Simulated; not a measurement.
# Li8K8Se8, a composed functional: a self-consistent calculation at fixed positions

Program: an electronic-structure code (development build), plane waves with its own PAW datasets. The cell is strained, with displaced atoms. It was generated, and needn't be a real material.

## Input

Lengths are in Å, energies in eV and positions fractional. Keys for the starting density, mixing and convergence are left out.

```yaml
crystal:
  lattice:
    - [4.517403, 4.533611, -7.103067]
    - [-0.010193, 9.046244, -0.019445]
    - [4.552938, -0.020682, 7.112333]
  atoms:
    - { symbol: Li, position: [0.381198, 0.423318, 0.390752] }
    - { symbol: Li, position: [0.36558, 0.926585, 0.365369] }
    - { symbol: Li, position: [0.853562, 0.20507, 0.866162] }
    - { symbol: Li, position: [0.852056, 0.711256, 0.845349] }
    - { symbol: Li, position: [0.151686, 0.295614, 0.1256] }
    - { symbol: Li, position: [0.137818, 0.810102, 0.12592] }
    - { symbol: Li, position: [0.623676, 0.072734, 0.622145] }
    - { symbol: Li, position: [0.644347, 0.547266, 0.61247] }
    - { symbol: K, position: [0.280038, 0.505567, 0.952181] }
    - { symbol: K, position: [0.338468, 0.931124, 0.003723] }
    - { symbol: K, position: [0.825475, 0.191006, 0.468195] }
    - { symbol: K, position: [0.833454, 0.694891, 0.477282] }
    - { symbol: K, position: [0.245329, 0.227182, 0.587176] }
    - { symbol: K, position: [0.191239, 0.778758, 0.555343] }
    - { symbol: K, position: [0.70385, 0.009093, 0.067386] }
    - { symbol: K, position: [0.696046, 0.516779, 0.034948] }
    - { symbol: Se, position: [0.007233, 0.116807, 0.201835] }
    - { symbol: Se, position: [0.014054, 0.602941, 0.216561] }
    - { symbol: Se, position: [0.570977, 0.343833, 0.735408] }
    - { symbol: Se, position: [0.531044, 0.857916, 0.718075] }
    - { symbol: Se, position: [0.481603, 0.126415, 0.298458] }
    - { symbol: Se, position: [0.460072, 0.694751, 0.290551] }
    - { symbol: Se, position: [0.989564, 0.369609, 0.768636] }
    - { symbol: Se, position: [0.976445, 0.89223, 0.792067] }
kpoints:
  mp_grid: { grid: [3, 3, 3], shift: [0.0, 0.0, 0.0] }
magnetization:
  spin_polarized: false
scf:
  occupations: { method: fermi_dirac }
  lower_state_search: "off"
hamiltonian:
  pseudopotentials: { kind: paw }
  xc:
    exchange: { pbe: { weight: 1.0, kappa: 0.865, mu: 0.2274 } }
    correlation: pbe
basis:
  ecutwfc: 420
```

## Result

- Free energy: -57780.9149 eV per cell, -2407.5381 eV per atom (its zero depends on the PAW datasets)
- Energy extrapolated to zero smearing: -57780.9149 eV per cell
- Valence electrons: 224
- k-points at the start of the run: 14
- Spin: not polarised

Electrons near each atom are the smooth valence density's integral over a sphere (radii in Å: Li 1.40, K 1.40, Se 1.40). The spheres may overlap, only waves up to 11 Å⁻¹ are summed, and the values aren't ionic charges.

| Atom | Electrons |
|---|---|
| Li 1 | 2.59 |
| Li 2 | 3.23 |
| Li 3 | 3.10 |
| Li 4 | 2.73 |
| Li 5 | 2.67 |
| Li 6 | 2.78 |
| Li 7 | 2.83 |
| Li 8 | 2.76 |
| K 9 | 7.85 |
| K 10 | 7.93 |
| K 11 | 7.87 |
| K 12 | 7.88 |
| K 13 | 7.88 |
| K 14 | 7.85 |
| K 15 | 7.86 |
| K 16 | 7.86 |
| Se 17 | 15.05 |
| Se 18 | 15.01 |
| Se 19 | 15.14 |
| Se 20 | 15.09 |
| Se 21 | 15.08 |
| Se 22 | 15.20 |
| Se 23 | 15.05 |
| Se 24 | 15.10 |

Long-wave Fourier components of the smooth valence density, as the integral over the cell of the density times exp(-iG·r), in electrons:

| h k l | d, Å | Re | Im |
|---|---|---|---|
| 1 1 0 | 7.784 | -0.53 | -5.59 |
| 0 1 0 | 7.781 | 9.49 | 3.58 |
| 0 0 1 | 7.663 | 0.53 | 2.78 |
| 1 0 0 | 7.633 | 1.49 | 4.58 |
| 1 0 -1 | 7.103 | 30.1 | -1.90 |
| 1 1 -1 | 6.175 | 6.71 | -4.31 |
| 0 1 1 | 6.145 | 3.79 | -3.60 |
| 0 1 -1 | 4.962 | -8.60 | 6.57 |
| 1 1 1 | 4.948 | 3.02 | 4.25 |
| 2 1 -1 | 4.654 | 2.97 | 0.98 |
| 1 -1 -1 | 4.640 | -2.44 | -1.36 |
| 1 0 1 | 4.538 | -0.37 | 1.77 |
| 1 2 0 | 4.523 | 8.02 | -2.01 |
| 2 1 0 | 4.436 | 1.54 | 10.2 |

This state isn't known to be the ground state.
